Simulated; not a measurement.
# ZrBa2Si2O6, r2SCAN: a self-consistent calculation at fixed positions

Program: an electronic-structure code (development build), plane waves with its own PAW datasets. The cell is a known structure type with other elements put in, at an estimated volume. It was generated, and needn't be a real material.

## Input

Lengths are in Å, energies in eV and positions fractional. Keys for the starting density, mixing and convergence are left out.

```yaml
crystal:
  lattice:
    - [2.726882, 4.723096, 0.0]
    - [-2.726882, 4.723096, 0.0]
    - [0.0, -3.148731, 6.028077]
  atoms:
    - { symbol: Zr, position: [0.0, 0.0, 0.0] }
    - { symbol: Ba, position: [0.20963, 0.20963, 0.62889] }
    - { symbol: Ba, position: [0.79037, 0.79037, 0.37111] }
    - { symbol: Si, position: [0.4033, 0.4034, 0.21] }
    - { symbol: Si, position: [0.5967, 0.5966, 0.79] }
    - { symbol: O, position: [0.25359, 0.25359, 0.21267] }
    - { symbol: O, position: [0.70549, 0.25359, 0.21267] }
    - { symbol: O, position: [0.25359, 0.70549, 0.21267] }
    - { symbol: O, position: [0.29451, 0.74641, 0.78733] }
    - { symbol: O, position: [0.74641, 0.74641, 0.78733] }
    - { symbol: O, position: [0.74641, 0.29451, 0.78733] }
kpoints:
  mp_grid: { grid: [4, 4, 3], shift: [0.0, 0.0, 0.0] }
magnetization:
  spin_polarized: false
scf:
  occupations: { method: fermi_dirac, width: 0.0478 }
  lower_state_search: "off"
hamiltonian:
  pseudopotentials: { kind: paw }
  xc: r2scan
basis:
  ecutwfc: 500
```

## Result

- Free energy: -20818.1664 eV per cell, -1892.5606 eV per atom (its zero depends on the PAW datasets)
- Energy extrapolated to zero smearing: -20818.1441 eV per cell
- Valence electrons: 76
- k-points at the start of the run: 26
- Spin: not polarised

Electrons near each atom are the smooth valence density's integral over a sphere (radii in Å: Zr 1.40, Ba 1.40, Si 1.40, O 0.95). The spheres may overlap, only waves up to 11 Å⁻¹ are summed, and the values aren't ionic charges.

| Atom | Electrons |
|---|---|
| Zr 1 | 10.26 |
| Ba 2 | 7.45 |
| Ba 3 | 7.45 |
| Si 4 | 9.59 |
| Si 5 | 9.59 |
| O 6 | 6.05 |
| O 7 | 6.05 |
| O 8 | 6.05 |
| O 9 | 6.05 |
| O 10 | 6.05 |
| O 11 | 6.05 |

Long-wave Fourier components of the smooth valence density, as its integral over the cell times exp(-iG·r), in electrons:

| h k l | d, Å | Re | Im |
|---|---|---|---|
| 0 0 1 | 6.028 | 8.87 | 0.00 |
| 0 1 0 | 4.570 | 4.21 | 0.00 |
| 1 0 0 | 4.570 | 4.21 | 0.00 |
| 1 1 -1 | 4.570 | 4.21 | 0.00 |
| 0 1 -1 | 4.186 | 9.61 | 0.00 |
| 1 0 -1 | 4.186 | 9.61 | 0.00 |
| 1 1 0 | 4.186 | 9.61 | 0.00 |
| 0 1 1 | 3.266 | -1.56 | 0.00 |
| 1 0 1 | 3.266 | -1.56 | 0.00 |
| 1 1 -2 | 3.266 | -1.55 | 0.00 |
| 0 0 2 | 3.014 | -20.3 | 0.00 |
| 0 1 -2 | 2.872 | 19.8 | 0.00 |
| 1 1 1 | 2.872 | 19.8 | 0.00 |
| 1 0 -2 | 2.872 | 19.8 | 0.00 |

This state isn't known to be the ground state.
